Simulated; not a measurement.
# Ge2Y2Se2O2, PBEsol with spin-orbit coupling: a self-consistent calculation at fixed positions

Program: an electronic-structure code (development build), plane waves with its own PAW datasets. The cell is a known structure type with other elements put in, at an estimated volume. It was generated, and needn't be a real material.

## Input

Lengths are in Å, energies in eV and positions fractional. Keys for the starting density, mixing and convergence are left out.

```yaml
crystal:
  lattice:
    - [4.014596, 0.0, 0.0]
    - [0.0, 4.014596, 0.0]
    - [0.0, 0.0, 8.683886]
  atoms:
    - { symbol: Ge, position: [0.25, 0.75, 0.5] }
    - { symbol: Ge, position: [0.75, 0.25, 0.5] }
    - { symbol: "Y", position: [0.25, 0.25, 0.1398] }
    - { symbol: "Y", position: [0.75, 0.75, 0.8602] }
    - { symbol: Se, position: [0.25, 0.25, 0.6698] }
    - { symbol: Se, position: [0.75, 0.75, 0.3302] }
    - { symbol: O, position: [0.25, 0.75, 0.0] }
    - { symbol: O, position: [0.75, 0.25, 0.0] }
kpoints:
  mp_grid: { grid: [5, 5, 2], shift: [0.0, 0.0, 0.5] }
magnetization:
  noncollinear: true
  spin_orbit: true
scf:
  occupations: { method: fermi_dirac, width: 0.0321 }
hamiltonian:
  pseudopotentials: { kind: paw_fr }
  xc: pbesol
basis:
  ecutwfc: 420
```

## Result

- Free energy: -28074.4413 eV per cell, -3509.3052 eV per atom (its zero depends on the PAW datasets)
- Energy extrapolated to zero smearing: -28074.4307 eV per cell
- Valence electrons: 94
- k-points at the start of the run: 6
- Spin: spinor wavefunctions, with every site's spin moment under 0.01 μB

Electrons near each atom are the smooth valence density's integral over a sphere (radii in Å: Ge 1.40, Y 1.40, Se 1.40, O 0.95). The spheres may overlap, only waves up to 11 Å⁻¹ are summed, and the values aren't ionic charges.

| Atom | Electrons |
|---|---|
| Ge 1 | 13.10 |
| Ge 2 | 13.10 |
| Y 3 | 8.88 |
| Y 4 | 8.88 |
| Se 5 | 15.27 |
| Se 6 | 15.27 |
| O 7 | 5.64 |
| O 8 | 5.64 |

Long-wave Fourier components of the smooth valence density, as its integral over the cell times exp(-iG·r), in electrons:

| h k l | d, Å | Re | Im |
|---|---|---|---|
| 0 0 1 | 8.684 | -16.8 | 0.00 |
| 0 0 2 | 4.342 | 17.0 | 0.00 |
| 0 1 1 | 3.644 | 11.5 | 0.00 |
| 0 1 -1 | 3.644 | -11.5 | 0.00 |
| 1 0 1 | 3.644 | 11.5 | 0.00 |
| 1 0 -1 | 3.644 | -11.5 | 0.00 |
| 0 1 2 | 2.948 | -28.2 | 0.00 |
| 0 1 -2 | 2.948 | 28.2 | 0.00 |
| 1 0 2 | 2.948 | -28.2 | 0.00 |
| 1 0 -2 | 2.948 | 28.2 | 0.00 |
| 0 0 3 | 2.895 | 2.49 | 0.00 |
| 1 1 0 | 2.839 | -3.37 | 0.00 |
| 1 -1 0 | 2.839 | 3.37 | 0.00 |
| 1 1 1 | 2.698 | -5.81 | 0.00 |

This state isn't known to be the ground state.
